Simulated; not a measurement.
# Mn2O4, LDA: a self-consistent calculation at fixed positions

Program: an electronic-structure code (development build), plane waves with its own PAW datasets. The cell is a known structure type with other elements put in, at an estimated volume. It was generated, and needn't be a real material.

## Input

Lengths are in Å, energies in eV and positions fractional. Keys for the starting density, mixing and convergence are left out.

```yaml
crystal:
  lattice:
    - [4.51400686, 0.0, 0.0]
    - [0.0, 4.51400686, 0.0]
    - [0.0, 0.0, 2.96728998]
  atoms:
    - { symbol: Mn, position: [0.0, 0.0, 0.0], spin: 3.0 }
    - { symbol: Mn, position: [0.5, 0.5, 0.5], spin: -3.0 }
    - { symbol: O, position: [0.304, 0.304, 0.0] }
    - { symbol: O, position: [0.696, 0.696, 0.0] }
    - { symbol: O, position: [0.804, 0.196, 0.5] }
    - { symbol: O, position: [0.196, 0.804, 0.5] }
kpoints:
  mp_grid: { grid: [4, 4, 6], shift: [0.0, 0.0, 0.5] }
magnetization:
  spin_polarized: true
scf:
  occupations: { method: fermi_dirac }
hamiltonian:
  pseudopotentials: { kind: paw }
  xc: lda
basis:
  ecutwfc: 420
```

## Result

- Free energy: -9902.9907 eV per cell, -1650.4984 eV per atom (its zero depends on the PAW datasets)
- Energy extrapolated to zero smearing: -9902.9617 eV per cell
- Valence electrons: 54
- k-points at the start of the run: 21
- Spin: collinear
- Total spin moment of the cell: about 0.0 μB

Electrons near each atom are the smooth valence density's integral over a sphere (radii in Å: Mn 1.40, O 0.95). The spheres may overlap, only waves up to 11 Å⁻¹ are summed, and the values aren't ionic charges. The spin moments are the program's own, from other spheres that don't overlap.

| Atom | Electrons | Spin moment, μB |
|---|---|---|
| Mn 1 | 15.40 | 2.25 |
| Mn 2 | 15.40 | -2.25 |
| O 3 | 5.62 | -0.03 |
| O 4 | 5.62 | -0.03 |
| O 5 | 5.62 | 0.03 |
| O 6 | 5.62 | 0.03 |

Long-wave Fourier components of the smooth valence density, as its integral over the cell times exp(-iG·r), in electrons:

| h k l | d, Å | Re | Im |
|---|---|---|---|
| 1 1 0 | 3.192 | 23.0 | 0.00 |
| 1 -1 0 | 3.192 | 23.0 | 0.00 |
| 0 1 1 | 2.479 | 12.9 | 0.00 |
| 0 1 -1 | 2.479 | 12.9 | 0.00 |
| 1 0 1 | 2.479 | 12.9 | 0.00 |
| 1 0 -1 | 2.479 | 12.9 | 0.00 |
| 0 2 0 | 2.257 | 5.98 | 0.00 |
| 2 0 0 | 2.257 | 5.98 | 0.00 |
| 1 1 1 | 2.173 | -11.8 | 0.00 |
| 1 1 -1 | 2.173 | -11.8 | 0.00 |
| 1 -1 1 | 2.173 | 11.8 | 0.00 |
| 1 -1 -1 | 2.173 | 11.8 | 0.00 |
| 1 2 0 | 2.019 | 7.14 | 0.00 |
| 1 -2 0 | 2.019 | -7.14 | 0.00 |

This state isn't known to be the ground state.
